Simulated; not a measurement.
# O6Ti2La2, PBEsol +U: a self-consistent calculation at fixed positions

Program: an electronic-structure code (development build), plane waves with its own PAW datasets. The cell is a slab in vacuum. It was generated, and needn't be a real material.

## Input

Lengths are in Å, energies in eV and positions fractional. Keys for the starting density, mixing and convergence are left out.

```yaml
crystal:
  lattice:
    - [3.879406, 0.0, 0.0]
    - [0.006195, -4.005197, 0.0]
    - [0.0, 0.0, 23.14143684]
  atoms:
    - { symbol: O, position: [0.484863, 0.993156, 0.45876441], spin: 0.0 }
    - { symbol: O, position: [0.459351, 0.066847, 0.63040396], spin: 0.0 }
    - { symbol: O, position: [0.03779, 0.5365, 0.45457065], spin: 0.0 }
    - { symbol: O, position: [0.023903, 0.484017, 0.62942189], spin: 0.0 }
    - { symbol: O, position: [0.462686, 0.546037, 0.36730649], spin: 0.0 }
    - { symbol: O, position: [0.550014, 0.479259, 0.54224429], spin: 0.0 }
    - { symbol: Ti, position: [0.50993, 0.506999, 0.46406924], spin: 1.0 }
    - { symbol: Ti, position: [0.520689, 0.50945, 0.63269351], spin: -1.0 }
    - { symbol: La, position: [0.020384, 0.967708, 0.38380189], spin: 0.0 }
    - { symbol: La, position: [0.03834, 0.965916, 0.54834309], spin: 0.0 }
kpoints:
  mp_grid: { grid: [5, 5, 1], shift: [0.0, 0.0, 0.0] }
magnetization:
  spin_polarized: true
scf:
  occupations: { method: gaussian, width: 0.2643 }
hamiltonian:
  pseudopotentials: { kind: paw }
  xc: pbesol
  hubbard:
    projectors: all-electron-ortho-atomic
    sites: [{ species: Ti, l: d, u_eff: 4.99 }]
efield:
  axis: 3
  dipole_correction: true
basis:
  ecutwfc: 420
```

## Result

- Free energy: -20641.2748 eV per cell, -2064.1275 eV per atom (its zero depends on the PAW datasets)
- Energy extrapolated to zero smearing: -20641.2609 eV per cell
- Valence electrons: 82
- k-points at the start of the run: 13
- Spin: collinear
- Total spin moment of the cell: about 0.1 μB

Electrons near each atom are the smooth valence density's integral over a sphere (radii in Å: O 0.95, Ti 1.40, La 1.40). The spheres may overlap, only waves up to 11 Å⁻¹ are summed, and the values aren't ionic charges. The spin moments are the program's own, from other spheres that don't overlap.

| Atom | Electrons | Spin moment, μB |
|---|---|---|
| O 1 | 5.74 | 0.01 |
| O 2 | 5.72 | 0.02 |
| O 3 | 5.79 | 0.00 |
| O 4 | 5.72 | 0.02 |
| O 5 | 5.56 | 0.00 |
| O 6 | 5.76 | -0.01 |
| Ti 7 | 12.20 | 0.58 |
| Ti 8 | 11.75 | -0.58 |
| La 9 | 8.19 | 0.02 |
| La 10 | 8.13 | -0.01 |

Long-wave Fourier components of the smooth valence density, as its integral over the cell times exp(-iG·r), in electrons:

| h k l | d, Å | Re | Im |
|---|---|---|---|
| 0 0 1 | 23.141 | -67.4 | 4.83 |
| 0 0 2 | 11.571 | 32.6 | -4.95 |
| 0 0 3 | 7.714 | 1.62 | -0.92 |
| 0 0 4 | 5.785 | -17.7 | 9.59 |
| 0 0 5 | 4.628 | 12.3 | -15.8 |
| 0 1 0 | 4.005 | -16.2 | 2.94 |
| 0 1 1 | 3.946 | 16.7 | -6.79 |
| 0 1 -1 | 3.946 | 9.14 | 1.40 |
| 1 0 0 | 3.879 | -15.7 | -3.93 |
| 0 0 6 | 3.857 | 3.57 | 15.9 |
| 1 0 1 | 3.826 | 11.6 | -0.82 |
| 1 0 -1 | 3.826 | 13.6 | 6.68 |
| 0 1 2 | 3.785 | -10.7 | 6.78 |
| 0 1 -2 | 3.785 | -0.08 | -2.68 |

This state isn't known to be the ground state.
